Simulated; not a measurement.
# TlBr, a composed functional: a self-consistent calculation at fixed positions

Program: an electronic-structure code (development build), plane waves with its own PAW datasets. The cell matches entry 9008793 of the Crystallography Open Database, at 1.023 times its volume per atom.

## Input

Lengths are in Å, energies in eV and positions fractional. Keys for the starting density, mixing and convergence are left out.

```yaml
crystal:
  lattice:
    - [4.000789, 0.0, 0.0]
    - [0.0, 4.000789, 0.0]
    - [0.0, 0.0, 4.000789]
  atoms:
    - { symbol: Tl, position: [0.0, 0.0, 0.0] }
    - { symbol: Br, position: [0.5, 0.5, 0.5] }
kpoints:
  mp_grid: { grid: [3, 3, 3], shift: [0, 0, 0] }
magnetization:
  spin_polarized: false
scf:
  occupations: { method: fermi_dirac }
hamiltonian:
  pseudopotentials: { kind: paw }
  xc:
    exchange: pbe
    correlation: pbe
    exx: { coeff: 0.351, omega: 0.154 }
basis:
  ecutwfc: 420
```

## Result

The hybrid ran on the mesh above. Its free energy and density were then corrected to a 5×5×5 mesh, by adding the change that a PBE run showed between the two meshes.

- Free energy: -14236.6425 eV per cell, -7118.3213 eV per atom (its zero depends on the PAW datasets)
- Valence electrons: 20
- k-points at the start of the run: 4
- Spin: not polarised

Electrons near each atom are the smooth valence density's integral over a sphere (radii in Å: Tl 1.40, Br 1.40). The spheres may overlap, only waves up to 11 Å⁻¹ are summed, and the values aren't ionic charges.

| Atom | Electrons |
|---|---|
| Tl 1 | 11.11 |
| Br 2 | 6.07 |

Long-wave Fourier components of the smooth valence density, as its integral over the cell times exp(-iG·r), in electrons:

| h k l | d, Å | Re | Im |
|---|---|---|---|
| 0 0 1 | 4.001 | 4.44 | 0.00 |
| 0 1 0 | 4.001 | 4.44 | 0.00 |
| 1 0 0 | 4.001 | 4.44 | 0.00 |
| 0 1 1 | 2.829 | 9.07 | 0.00 |
| 0 1 -1 | 2.829 | 9.07 | 0.00 |
| 1 0 1 | 2.829 | 9.07 | 0.00 |
| 1 0 -1 | 2.829 | 9.07 | 0.00 |
| 1 1 0 | 2.829 | 9.07 | 0.00 |
| 1 -1 0 | 2.829 | 9.07 | 0.00 |
| 1 1 1 | 2.310 | 3.62 | 0.00 |
| 1 1 -1 | 2.310 | 3.62 | 0.00 |
| 1 -1 1 | 2.310 | 3.62 | 0.00 |
| 1 -1 -1 | 2.310 | 3.62 | 0.00 |
| 0 0 2 | 2.000 | 4.59 | 0.00 |

This state isn't known to be the ground state.
